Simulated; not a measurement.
# BrGdO4Pb2, PBE: a self-consistent calculation at fixed positions

Program: an electronic-structure code (development build), plane waves with its own PAW datasets. The cell is a known structure type with other elements put in, at an estimated volume. It was generated, and needn't be a real material.

## Input

Lengths are in Å, energies in eV and positions fractional. Keys for the starting density, mixing and convergence are left out.

```yaml
crystal:
  lattice:
    - [3.85538659, 0.0, 0.0]
    - [0.0, 3.85538659, 0.0]
    - [0.0, 0.0, 9.114182]
  atoms:
    - { symbol: Br, position: [0.0, 0.0, 0.5] }
    - { symbol: Gd, position: [0.0, 0.0, 0.0], spin: -2.0 }
    - { symbol: O, position: [0.5, 0.0, 0.85] }
    - { symbol: O, position: [0.0, 0.5, 0.85] }
    - { symbol: O, position: [0.5, 0.0, 0.15] }
    - { symbol: O, position: [0.0, 0.5, 0.15] }
    - { symbol: Pb, position: [0.5, 0.5, 0.728] }
    - { symbol: Pb, position: [0.5, 0.5, 0.272] }
kpoints:
  mp_grid: { grid: [5, 5, 2], shift: [0.0, 0.0, 0.0] }
magnetization:
  spin_polarized: true
scf:
  occupations: { method: fermi_dirac }
  lower_state_search: "off"
hamiltonian:
  pseudopotentials: { kind: paw }
  xc: pbe
total_charge: 1
basis:
  ecutwfc: 420
```

## Result

- Free energy: -38209.7630 eV per cell, -4776.2204 eV per atom (its zero depends on the PAW datasets)
- Valence electrons: 76
- Spin: collinear
- Total spin moment of the cell: about -6.5 μB

Electrons near each atom are the smooth valence density's integral over a sphere (radii in Å: Br 1.40, Gd 1.40, O 0.95, Pb 1.40). The spheres may overlap, only waves up to 11 Å⁻¹ are summed, and the values aren't ionic charges. The spin moments are the program's own, from other spheres that don't overlap.

| Atom | Electrons | Spin moment, μB |
|---|---|---|
| Br 1 | 5.88 | -0.01 |
| Gd 2 | 15.76 | -6.73 |
| O 3 | 5.62 | 0.07 |
| O 4 | 5.62 | 0.07 |
| O 5 | 5.62 | 0.07 |
| O 6 | 5.62 | 0.07 |
| Pb 7 | 11.90 | 0.01 |
| Pb 8 | 11.90 | 0.01 |

Long-wave Fourier components of the smooth valence density, as its integral over the cell times exp(-iG·r), in electrons:

| h k l | d, Å | Re | Im |
|---|---|---|---|
| 0 0 1 | 9.114 | 20.5 | 0.00 |
| 0 0 2 | 4.557 | -7.85 | 0.00 |
| 0 1 0 | 3.855 | -1.67 | 0.00 |
| 1 0 0 | 3.855 | -1.67 | 0.00 |
| 0 1 1 | 3.551 | 10.6 | 0.00 |
| 0 1 -1 | 3.551 | 10.6 | 0.00 |
| 1 0 1 | 3.551 | 10.6 | 0.00 |
| 1 0 -1 | 3.551 | 10.6 | 0.00 |
| 0 0 3 | 3.038 | -3.50 | 0.00 |
| 0 1 2 | 2.943 | 27.0 | 0.00 |
| 0 1 -2 | 2.943 | 27.0 | 0.00 |
| 1 0 2 | 2.943 | 27.0 | 0.00 |
| 1 0 -2 | 2.943 | 27.0 | 0.00 |
| 1 1 0 | 2.726 | 8.47 | 0.00 |

This state isn't known to be the ground state.
